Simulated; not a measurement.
# Sr2MoFeO6, PBE +U: a self-consistent calculation at fixed positions

Program: an electronic-structure code (development build), plane waves with its own PAW datasets. The cell is disordered. It was generated, and needn't be a real material.

## Input

Lengths are in Å, energies in eV and positions fractional. Keys for the starting density, mixing and convergence are left out.

```yaml
crystal:
  lattice:
    - [4.735481, -0.286073, -0.100366]
    - [0.468584, 5.999951, 0.068628]
    - [-0.155853, -0.696335, 4.875397]
  atoms:
    - { symbol: Sr, position: [0.092376, 0.996925, 0.35512] }
    - { symbol: Sr, position: [0.312952, 0.491973, 0.656901] }
    - { symbol: Mo, position: [0.794661, 0.433599, 0.255861] }
    - { symbol: Fe, position: [0.744651, 0.832603, 0.755716] }
    - { symbol: O, position: [0.334671, 0.351951, 0.149731] }
    - { symbol: O, position: [0.259048, 0.897291, 0.868118] }
    - { symbol: O, position: [0.558584, 0.107059, 0.187807] }
    - { symbol: O, position: [0.475754, 0.10524, 0.718603] }
    - { symbol: O, position: [0.513703, 0.738132, 0.336255] }
    - { symbol: O, position: [0.002452, 0.663896, 0.015138] }
kpoints:
  mp_grid: { grid: [4, 3, 4], shift: [0.5, 0.0, 0.5] }
magnetization:
  spin_polarized: false
scf:
  occupations: { method: fermi_dirac }
  lower_state_search: "off"
hamiltonian:
  pseudopotentials: { kind: paw }
  xc: pbe
  hubbard:
    projectors: all-electron-ortho-atomic
    sites:
      - { species: Fe, l: d, u_eff: 5.59 }
      - { species: Mo, l: d, u_eff: 2.69 }
basis:
  ecutwfc: 420
```

## Result

- Free energy: -19912.9409 eV per cell, -1991.2941 eV per atom (its zero depends on the PAW datasets)
- Energy extrapolated to zero smearing: -19912.8719 eV per cell
- Valence electrons: 86
- k-points at the start of the run: 24
- Spin: not polarised

Electrons near each atom are the smooth valence density's integral over a sphere (radii in Å: Sr 1.40, Mo 1.40, Fe 1.40, O 0.95). The spheres may overlap, only waves up to 11 Å⁻¹ are summed, and the values aren't ionic charges.

| Atom | Electrons |
|---|---|
| Sr 1 | 8.17 |
| Sr 2 | 8.22 |
| Mo 3 | 12.35 |
| Fe 4 | 15.23 |
| O 5 | 5.46 |
| O 6 | 5.41 |
| O 7 | 5.41 |
| O 8 | 5.46 |
| O 9 | 5.50 |
| O 10 | 5.58 |

Eigenvalues of the Hubbard occupation matrices (for one spin):

- Mo 3 4d: 0.20 0.27 0.30 0.75 0.91
- Fe 4 3d: 0.12 0.19 0.97 0.98 0.99

Long-wave Fourier components of the smooth valence density, as the integral over the cell of the density times exp(-iG·r), in electrons:

| h k l | d, Å | Re | Im |
|---|---|---|---|
| 0 1 0 | 5.965 | 3.02 | 9.99 |
| 0 0 1 | 4.880 | 2.14 | -1.97 |
| 1 0 0 | 4.740 | -7.78 | 5.12 |
| 0 1 -1 | 4.047 | 14.7 | -10.0 |
| 1 1 0 | 3.732 | -11.6 | 5.48 |
| 1 -1 0 | 3.690 | 3.83 | -6.01 |
| 0 1 1 | 3.555 | -15.0 | 12.4 |
| 1 0 -1 | 3.474 | 2.31 | 2.81 |
| 1 0 1 | 3.331 | 3.81 | -3.52 |
| 1 1 -1 | 3.145 | 10.0 | 18.5 |
| 1 -1 1 | 3.015 | -15.1 | -0.20 |
| 0 2 0 | 2.983 | 4.23 | 11.2 |
| 1 -1 -1 | 2.877 | 2.97 | -15.8 |
| 1 1 1 | 2.812 | -18.6 | -4.26 |

This state isn't known to be the ground state. Spin polarisation was switched off, and a magnetic state may lie much lower.
